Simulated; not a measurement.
# Si4Gd4Fe2, r2SCAN: a self-consistent calculation at fixed positions

Program: an electronic-structure code (development build), plane waves with its own PAW datasets. The cell is a known structure type with other elements put in, then strained and with its atoms displaced. It was generated, and needn't be a real material.

## Input

Lengths are in Å, energies in eV and positions fractional. Keys for the starting density, mixing and convergence are left out.

```yaml
crystal:
  lattice:
    - [0.032362, 4.230469, -0.051666]
    - [5.322203, -2.074175, 0.059364]
    - [-0.423594, 2.221584, -8.893721]
  atoms:
    - { symbol: Si, position: [0.379188, 0.271526, 0.56114] }
    - { symbol: Si, position: [0.657147, 0.747115, 0.443636] }
    - { symbol: Gd, position: [0.163457, 0.236826, 0.888771] }
    - { symbol: Gd, position: [0.825642, 0.777537, 0.111532] }
    - { symbol: Gd, position: [0.988958, 0.671971, 0.659872] }
    - { symbol: Gd, position: [0.990359, 0.305937, 0.314643] }
    - { symbol: Fe, position: [0.286461, 0.959417, 0.36665] }
    - { symbol: Fe, position: [0.764507, 0.081314, 0.613471] }
    - { symbol: Si, position: [0.432826, 0.850561, 0.858789] }
    - { symbol: Si, position: [0.440099, 0.107108, 0.117693] }
kpoints:
  mp_grid: { grid: [5, 4, 2], shift: [0.0, 0.0, 0.5] }
magnetization:
  spin_polarized: true
scf:
  occupations: { method: fermi_dirac, width: 0.1267 }
hamiltonian:
  pseudopotentials: { kind: paw }
  xc: r2scan
basis:
  ecutwfc: 500
```

## Result

- Free energy: -48918.0592 eV per cell, -4891.8059 eV per atom (its zero depends on the PAW datasets)
- Energy extrapolated to zero smearing: -48917.9032 eV per cell
- Valence electrons: 120
- k-points at the start of the run: 20
- Spin: collinear
- Total spin moment of the cell: about 25.5 μB

Electrons near each atom are the smooth valence density's integral over a sphere (radii in Å: Si 1.40, Gd 1.40, Fe 1.40). The spheres may overlap, only waves up to 11 Å⁻¹ are summed, and the values aren't ionic charges. The spin moments are the program's own, from other spheres that don't overlap.

| Atom | Electrons | Spin moment, μB |
|---|---|---|
| Si 1 | 3.59 | 0.01 |
| Si 2 | 3.57 | 0.00 |
| Gd 3 | 15.76 | 7.16 |
| Gd 4 | 15.84 | 7.12 |
| Gd 5 | 15.82 | 7.09 |
| Gd 6 | 15.83 | 7.13 |
| Fe 7 | 15.81 | -2.35 |
| Fe 8 | 15.82 | -2.31 |
| Si 9 | 3.44 | -0.05 |
| Si 10 | 3.61 | -0.06 |

Long-wave Fourier components of the smooth valence density, as its integral over the cell times exp(-iG·r), in electrons:

| h k l | d, Å | Re | Im |
|---|---|---|---|
| 0 0 1 | 8.863 | -13.6 | -2.18 |
| 0 1 0 | 5.330 | 21.5 | -3.86 |
| 0 1 -1 | 4.685 | -8.71 | 5.62 |
| 0 1 1 | 4.458 | -5.66 | -2.94 |
| 0 0 2 | 4.431 | -6.87 | -2.55 |
| 1 0 1 | 3.861 | -3.95 | -0.94 |
| 1 0 0 | 3.857 | 29.5 | 1.09 |
| 1 -1 1 | 3.852 | 22.7 | 1.38 |
| 1 -1 0 | 3.783 | 2.20 | 1.30 |
| 0 1 -2 | 3.506 | -21.1 | -0.41 |
| 1 -1 2 | 3.327 | 3.86 | -1.10 |
| 0 1 2 | 3.317 | 31.3 | 3.57 |
| 1 0 2 | 3.289 | 30.4 | -2.40 |
| 1 0 -1 | 3.282 | 1.97 | -4.78 |

This state isn't known to be the ground state.
